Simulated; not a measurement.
# Sr2Be2Cl2, PBE: a self-consistent calculation at fixed positions

Program: an electronic-structure code (development build), plane waves with its own PAW datasets. The cell is a known structure type with other elements put in, then strained and with its atoms displaced. It was generated, and needn't be a real material.

## Input

Lengths are in Å, energies in eV and positions fractional. Keys for the starting density, mixing and convergence are left out.

```yaml
crystal:
  lattice:
    - [3.982408, -0.06488, 0.007068]
    - [-0.06488, 4.068427, 0.007517]
    - [0.012112, 0.012881, 7.168132]
  atoms:
    - { symbol: Sr, position: [0.021992, 0.495386, 0.164088] }
    - { symbol: Sr, position: [0.51257, 0.97059, 0.825573] }
    - { symbol: Be, position: [0.993849, 0.011632, 0.985182] }
    - { symbol: Be, position: [0.504455, 0.477939, 0.006746] }
    - { symbol: Cl, position: [0.01245, 0.473129, 0.683059] }
    - { symbol: Cl, position: [0.512762, 0.992969, 0.318344] }
kpoints:
  mp_grid: { grid: [5, 5, 3], shift: [0.0, 0.0, 0.0] }
magnetization:
  spin_polarized: false
scf:
  occupations: { method: fermi_dirac }
  lower_state_search: "off"
hamiltonian:
  pseudopotentials: { kind: paw }
  xc: pbe
basis:
  ecutwfc: 420
```

## Result

- Free energy: -9428.0758 eV per cell, -1571.3460 eV per atom (its zero depends on the PAW datasets)
- Energy extrapolated to zero smearing: -9428.0088 eV per cell
- Valence electrons: 38
- k-points at the start of the run: 38
- Spin: not polarised

Electrons near each atom are the smooth valence density's integral over a sphere (radii in Å: Sr 1.40, Be 1.31, Cl 1.28). The spheres may overlap, only waves up to 11 Å⁻¹ are summed, and the values aren't ionic charges.

| Atom | Electrons |
|---|---|
| Sr 1 | 8.49 |
| Sr 2 | 8.49 |
| Be 3 | 2.14 |
| Be 4 | 2.15 |
| Cl 5 | 6.20 |
| Cl 6 | 6.20 |

Long-wave Fourier components of the smooth valence density, as its integral over the cell times exp(-iG·r), in electrons:

| h k l | d, Å | Re | Im |
|---|---|---|---|
| 0 0 1 | 7.168 | 6.45 | 0.36 |
| 0 1 0 | 4.067 | 0.00 | 0.16 |
| 1 0 0 | 3.981 | -0.08 | -0.28 |
| 0 0 2 | 3.584 | -9.64 | -0.24 |
| 0 1 1 | 3.543 | -0.62 | 2.38 |
| 0 1 -1 | 3.531 | -0.20 | -1.52 |
| 1 0 1 | 3.485 | -0.10 | -1.86 |
| 1 0 -1 | 3.475 | 0.73 | 1.59 |
| 1 -1 0 | 2.892 | -14.2 | 3.05 |
| 1 1 0 | 2.800 | -13.9 | -0.13 |
| 0 1 2 | 2.694 | -1.56 | 11.1 |
| 0 1 -2 | 2.684 | 0.78 | -11.5 |
| 1 -1 -1 | 2.682 | 0.04 | 0.31 |
| 1 -1 1 | 2.682 | -1.31 | 0.34 |

This state isn't known to be the ground state.
